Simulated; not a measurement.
# CeCo2Si2, a composed functional: a self-consistent calculation at fixed positions

Program: an electronic-structure code (development build), plane waves with its own PAW datasets. The cell is a known structure type with other elements put in, at an estimated volume. It was generated, and needn't be a real material.

## Input

Lengths are in Å, energies in eV and positions fractional. Keys for the starting density, mixing and convergence are left out.

```yaml
crystal:
  lattice:
    - [0.0, 4.03429081, 0.0]
    - [4.03429081, 0.0, 0.0]
    - [2.01714591, 2.01714591, -4.93328998]
  atoms:
    - { symbol: Ce, position: [0.0, 0.0, 0.0] }
    - { symbol: Co, position: [0.75, 0.25, 0.5] }
    - { symbol: Co, position: [0.25, 0.75, 0.5] }
    - { symbol: Si, position: [0.375, 0.375, 0.25] }
    - { symbol: Si, position: [0.625, 0.625, 0.75] }
kpoints:
  mp_grid: { grid: [5, 5, 4], shift: [0.5, 0.5, 0.5] }
magnetization:
  spin_polarized: false
scf:
  occupations: { method: methfessel_paxton, width: 0.0537 }
  lower_state_search: "off"
hamiltonian:
  pseudopotentials: { kind: paw }
  xc:
    exchange: { pbe: { weight: 1.0, kappa: 0.486, mu: 0.117 } }
    correlation: { pbe: { weight: 1.0, beta: 0.0555 } }
basis:
  ecutwfc: 420
```

## Result

- Free energy: -17880.3112 eV per cell, -3576.0622 eV per atom (its zero depends on the PAW datasets)
- Energy extrapolated to zero smearing: -17880.3112 eV per cell
- Valence electrons: 54
- k-points at the start of the run: 30
- Spin: not polarised

Electrons near each atom are the smooth valence density's integral over a sphere (radii in Å: Ce 1.40, Co 1.39, Si 1.40). The spheres may overlap, only waves up to 11 Å⁻¹ are summed, and the values aren't ionic charges.

| Atom | Electrons |
|---|---|
| Ce 1 | 9.33 |
| Co 2 | 16.79 |
| Co 3 | 16.79 |
| Si 4 | 3.63 |
| Si 5 | 3.63 |

Long-wave Fourier components of the smooth valence density, as its integral over the cell times exp(-iG·r), in electrons:

| h k l | d, Å | Re | Im |
|---|---|---|---|
| 0 0 1 | 4.933 | -22.0 | 0.00 |
| 0 1 0 | 3.734 | 3.75 | 0.00 |
| 0 1 1 | 3.734 | 3.75 | 0.00 |
| 1 0 0 | 3.734 | 3.75 | 0.00 |
| 1 0 1 | 3.734 | 3.75 | 0.00 |
| 1 1 1 | 2.853 | -18.7 | 0.00 |
| 1 -1 0 | 2.853 | -18.7 | 0.00 |
| 0 1 2 | 2.549 | 4.06 | 0.00 |
| 0 1 -1 | 2.549 | 4.07 | 0.00 |
| 1 0 2 | 2.549 | 4.06 | 0.00 |
| 1 0 -1 | 2.549 | 4.07 | 0.00 |
| 1 1 0 | 2.470 | 25.4 | 0.00 |
| 1 1 2 | 2.470 | 25.4 | 0.00 |
| 1 -1 1 | 2.470 | 25.4 | 0.00 |

This state isn't known to be the ground state.
